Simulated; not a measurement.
# S4BTe, r2SCAN: a self-consistent calculation at fixed positions

Program: an electronic-structure code (development build), plane waves with its own PAW datasets. The cell is a known structure type with other elements put in, at an estimated volume. It was generated, and needn't be a real material.

## Input

Lengths are in Å, energies in eV and positions fractional. Keys for the starting density, mixing and convergence are left out.

```yaml
crystal:
  lattice:
    - [0.0, 5.576077, 0.0]
    - [5.947816, 0.0, 0.0]
    - [2.973908, 2.788039, -4.800737]
  atoms:
    - { symbol: S, position: [0.405, 0.315, 0.77] }
    - { symbol: S, position: [0.825, 0.915, 0.77] }
    - { symbol: S, position: [0.595, 0.085, 0.23] }
    - { symbol: S, position: [0.175, 0.685, 0.23] }
    - { symbol: B, position: [0.5, 0.0, 0.0] }
    - { symbol: Te, position: [0.0, 0.0, 0.0] }
kpoints:
  mp_grid: { grid: [4, 4, 4], shift: [0.0, 0.0, 0.5] }
magnetization:
  spin_polarized: false
scf:
  occupations: { method: fermi_dirac }
  lower_state_search: "off"
hamiltonian:
  pseudopotentials: { kind: paw }
  xc: r2scan
basis:
  ecutwfc: 500
```

## Result

- Free energy: -10773.1671 eV per cell, -1795.5278 eV per atom (its zero depends on the PAW datasets)
- Energy extrapolated to zero smearing: -10773.1142 eV per cell
- Valence electrons: 43
- k-points at the start of the run: 17
- Spin: not polarised

Electrons near each atom are the smooth valence density's integral over a sphere (radii in Å: S 1.32, B 1.15, Te 1.40). The spheres may overlap, only waves up to 11 Å⁻¹ are summed, and the values aren't ionic charges.

| Atom | Electrons |
|---|---|
| S 1 | 5.43 |
| S 2 | 5.43 |
| S 3 | 5.43 |
| S 4 | 5.43 |
| B 5 | 2.96 |
| Te 6 | 14.45 |

Long-wave Fourier components of the smooth valence density, as its integral over the cell times exp(-iG·r), in electrons:

| h k l | d, Å | Re | Im |
|---|---|---|---|
| 0 1 0 | 5.056 | 18.9 | 0.00 |
| 0 1 1 | 5.056 | 18.9 | 0.00 |
| 1 0 0 | 4.822 | 7.03 | 0.00 |
| 1 0 1 | 4.822 | 7.03 | 0.00 |
| 0 0 1 | 4.801 | 16.7 | 0.00 |
| 1 1 1 | 4.068 | 8.37 | 0.00 |
| 1 -1 0 | 4.068 | 8.37 | 0.00 |
| 1 1 0 | 3.104 | 8.09 | 10.1 |
| 1 1 2 | 3.104 | 8.09 | -10.1 |
| 1 -1 1 | 3.104 | 8.09 | 10.1 |
| 1 -1 -1 | 3.104 | 8.09 | -10.1 |
| 0 2 1 | 2.974 | 2.55 | 0.00 |
| 0 1 2 | 2.818 | 8.20 | 0.00 |
| 0 1 -1 | 2.818 | 8.20 | 0.00 |

This state isn't known to be the ground state.
